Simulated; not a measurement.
# CdV, PBE: a self-consistent calculation at fixed positions

Program: an electronic-structure code (development build), plane waves with its own PAW datasets. The system is an isolated atom, molecule or cluster in a periodic box.

## Input

Lengths are in Å, energies in eV and positions fractional. Keys for the starting density, mixing and convergence are left out.

```yaml
crystal:
  lattice:
    - [11.413819, 0.0, 0.0]
    - [0.0, 10.182045, 0.0]
    - [0.0, 0.0, 13.423315]
  atoms:
    - { symbol: Cd, position: [0.900343, 0.575371, 0.899776] }
    - { symbol: V, position: [0.048882, 0.6596, 0.050398] }
kpoints:
  mp_grid: { grid: [1, 1, 1], shift: [0.0, 0.0, 0.0] }
magnetization:
  spin_polarized: false
scf:
  occupations: { method: fermi_dirac, width: 0.0695 }
  lower_state_search: "off"
hamiltonian:
  pseudopotentials: { kind: paw }
  xc: pbe
basis:
  ecutwfc: 420
```

## Result

- Free energy: -11158.7012 eV per cell, -5579.3506 eV per atom (its zero depends on the PAW datasets)
- Energy extrapolated to zero smearing: -11158.4796 eV per cell
- Valence electrons: 33
- k-points at the start of the run: 1
- Spin: not polarised

Electrons near each atom are the smooth valence density's integral over a sphere (radii in Å: Cd 1.40, V 1.40). The spheres may overlap, only waves up to 11 Å⁻¹ are summed, and the values aren't ionic charges.

| Atom | Electrons |
|---|---|
| Cd 1 | 18.63 |
| V 2 | 11.54 |

Long-wave Fourier components of the smooth valence density, as its integral over the cell times exp(-iG·r), in electrons:

| h k l | d, Å | Re | Im |
|---|---|---|---|
| 0 0 1 | 13.423 | 27.8 | 7.54 |
| 1 0 0 | 11.414 | 27.6 | 7.54 |
| 0 1 0 | 10.182 | -23.7 | 19.1 |
| 1 0 1 | 8.695 | 15.8 | 10.9 |
| 1 0 -1 | 8.695 | 31.0 | 0.05 |
| 0 1 1 | 8.112 | -21.5 | 8.73 |
| 0 1 -1 | 8.112 | -17.7 | 24.3 |
| 1 1 0 | 7.598 | -21.5 | 8.66 |
| 1 -1 0 | 7.598 | -17.5 | -24.1 |
| 0 0 2 | 6.712 | 15.0 | 10.5 |
| 1 1 1 | 6.612 | -12.3 | -1.20 |
| 1 1 -1 | 6.612 | -22.4 | 18.0 |
| 1 -1 1 | 6.612 | -7.85 | -22.2 |
| 1 -1 -1 | 6.612 | -22.3 | -18.0 |

This state isn't known to be the ground state.
